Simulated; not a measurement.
# Tl3La2O8, RPBE: a self-consistent calculation at fixed positions

Program: an electronic-structure code (development build), plane waves with its own PAW datasets. The cell is a crystal's, with a point defect. It was generated, and needn't be a real material.

## Input

Lengths are in Å, energies in eV and positions fractional. Keys for the starting density, mixing and convergence are left out.

```yaml
crystal:
  lattice:
    - [3.376718, -0.001835, 0.018159]
    - [1.691401, -5.573589, 0.008663]
    - [-0.05722, -0.000791, -10.596925]
  atoms:
    - { symbol: Tl, position: [0.35109, 0.277538, 0.932072] }
    - { symbol: Tl, position: [0.617542, 0.727962, 0.428044] }
    - { symbol: Tl, position: [0.344207, 0.275058, 0.573676] }
    - { symbol: La, position: [0.10105, 0.782043, 0.75408] }
    - { symbol: La, position: [0.884249, 0.21448, 0.255945] }
    - { symbol: O, position: [0.286153, 0.425971, 0.379373] }
    - { symbol: O, position: [0.720529, 0.580003, 0.869175] }
    - { symbol: O, position: [0.68384, 0.569206, 0.625342] }
    - { symbol: O, position: [0.272132, 0.456077, 0.127257] }
    - { symbol: O, position: [0.994041, 0.006769, 0.001392] }
    - { symbol: O, position: [0.990752, 0.996912, 0.501323] }
    - { symbol: O, position: [0.483852, 0.064282, 0.748209] }
    - { symbol: O, position: [0.532848, 0.923524, 0.24551] }
kpoints:
  mp_grid: { grid: [6, 3, 2], shift: [0.5, 0.0, 0.5] }
magnetization:
  spin_polarized: false
scf:
  occupations: { method: cold, width: 0.0254 }
  lower_state_search: "off"
hamiltonian:
  pseudopotentials: { kind: paw }
  xc: rpbe
total_charge: -1
basis:
  ecutwfc: 420
```

## Result

- Free energy: -51438.1536 eV per cell, -3956.7810 eV per atom (its zero depends on the PAW datasets)
- Energy extrapolated to zero smearing: -51438.1537 eV per cell
- Valence electrons: 110
- k-points at the start of the run: 18
- Spin: not polarised

Electrons near each atom are the smooth valence density's integral over a sphere (radii in Å: Tl 1.40, La 1.40, O 0.95). The spheres may overlap, only waves up to 11 Å⁻¹ are summed, and the values aren't ionic charges.

| Atom | Electrons |
|---|---|
| Tl 1 | 11.23 |
| Tl 2 | 11.32 |
| Tl 3 | 11.35 |
| La 4 | 8.47 |
| La 5 | 8.37 |
| O 6 | 5.65 |
| O 7 | 5.61 |
| O 8 | 5.64 |
| O 9 | 5.51 |
| O 10 | 5.46 |
| O 11 | 5.60 |
| O 12 | 5.72 |
| O 13 | 5.61 |

Long-wave Fourier components of the smooth valence density, as its integral over the cell times exp(-iG·r), in electrons:

| h k l | d, Å | Re | Im |
|---|---|---|---|
| 0 0 1 | 10.597 | -10.9 | 5.28 |
| 0 1 0 | 5.573 | -0.63 | -8.78 |
| 0 0 2 | 5.298 | 3.80 | 7.74 |
| 0 1 1 | 4.933 | -1.93 | -8.40 |
| 0 1 -1 | 4.932 | 4.22 | -7.05 |
| 0 1 2 | 3.840 | -9.80 | -6.87 |
| 0 1 -2 | 3.840 | 2.42 | -5.37 |
| 0 0 3 | 3.532 | -1.77 | 7.07 |
| 1 1 0 | 3.232 | -10.6 | 5.17 |
| 1 0 0 | 3.231 | -11.3 | -6.10 |
| 1 1 -1 | 3.101 | 5.09 | 8.31 |
| 1 0 -1 | 3.099 | 4.14 | -2.44 |
| 1 1 1 | 3.083 | 1.12 | 2.74 |
| 1 0 1 | 3.081 | 6.47 | -6.01 |

This state isn't known to be the ground state.
